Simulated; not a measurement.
# Y2Sn2Ag4Ge2Mg4, PBE: a self-consistent calculation at fixed positions

Program: an electronic-structure code (development build), plane waves with its own PAW datasets. The cell is a stack of two films. It was generated, and needn't be a real material.

## Input

Lengths are in Å, energies in eV and positions fractional. Keys for the starting density, mixing and convergence are left out.

```yaml
crystal:
  lattice:
    - [4.606213, -0.022405, 0.003564]
    - [-0.022405, 4.608572, 0.010935]
    - [0.010533, 0.032321, 13.712789]
  atoms:
    - { symbol: "Y", position: [0.625853, 0.527503, 0.202804] }
    - { symbol: "Y", position: [0.127322, 0.040277, 0.472641] }
    - { symbol: Sn, position: [0.136019, 0.034616, 0.20062] }
    - { symbol: Sn, position: [0.634077, 0.537903, 0.474855] }
    - { symbol: Ag, position: [0.626231, 0.044401, 0.068496] }
    - { symbol: Ag, position: [0.127808, 0.537019, 0.335582] }
    - { symbol: Ag, position: [0.126501, 0.542324, 0.067773] }
    - { symbol: Ag, position: [0.636737, 0.04939, 0.335692] }
    - { symbol: Ge, position: [0.871072, 0.707625, 0.603349] }
    - { symbol: Ge, position: [0.367057, 0.220863, 0.812464] }
    - { symbol: Mg, position: [0.362296, 0.717718, 0.711239] }
    - { symbol: Mg, position: [0.865199, 0.218976, 0.918759] }
    - { symbol: Mg, position: [0.868444, 0.203602, 0.70778] }
    - { symbol: Mg, position: [0.365397, 0.719182, 0.919039] }
kpoints:
  mp_grid: { grid: [4, 4, 2], shift: [0.0, 0.5, 0.5] }
magnetization:
  spin_polarized: false
scf:
  occupations: { method: fermi_dirac }
  lower_state_search: "off"
hamiltonian:
  pseudopotentials: { kind: paw }
  xc: pbe
basis:
  ecutwfc: 420
```

## Result

- Free energy: -66393.9170 eV per cell, -4742.4226 eV per atom (its zero depends on the PAW datasets)
- Energy extrapolated to zero smearing: -66393.8374 eV per cell
- Valence electrons: 194
- k-points at the start of the run: 16
- Spin: not polarised

Electrons near each atom are the smooth valence density's integral over a sphere (radii in Å: Y 1.40, Sn 1.40, Ag 1.40, Ge 1.40, Mg 1.40). The spheres may overlap, only waves up to 11 Å⁻¹ are summed, and the values aren't ionic charges.

| Atom | Electrons |
|---|---|
| Y 1 | 9.00 |
| Y 2 | 8.99 |
| Sn 3 | 12.35 |
| Sn 4 | 12.54 |
| Ag 5 | 18.18 |
| Ag 6 | 18.20 |
| Ag 7 | 18.17 |
| Ag 8 | 18.21 |
| Ge 9 | 13.44 |
| Ge 10 | 13.12 |
| Mg 11 | 9.02 |
| Mg 12 | 9.08 |
| Mg 13 | 9.02 |
| Mg 14 | 9.08 |

Long-wave Fourier components of the smooth valence density, as its integral over the cell times exp(-iG·r), in electrons:

| h k l | d, Å | Re | Im |
|---|---|---|---|
| 0 0 1 | 13.713 | 4.69 | -24.9 |
| 0 0 2 | 6.856 | -2.94 | 2.24 |
| 0 1 0 | 4.608 | -0.72 | -1.81 |
| 1 0 0 | 4.606 | 0.92 | 0.04 |
| 0 0 3 | 4.571 | 15.4 | -18.0 |
| 0 1 1 | 4.375 | 8.80 | -15.1 |
| 1 0 1 | 4.368 | -6.00 | -17.9 |
| 1 0 -1 | 4.364 | -8.80 | -9.79 |
| 0 1 -1 | 4.362 | 5.59 | -12.3 |
| 0 1 2 | 3.833 | 9.81 | 13.0 |
| 1 0 2 | 3.826 | 14.6 | -1.43 |
| 1 0 -2 | 3.821 | -7.06 | 26.2 |
| 0 1 -2 | 3.816 | -25.8 | 11.2 |
| 0 0 4 | 3.428 | -9.51 | -16.6 |

This state isn't known to be the ground state.
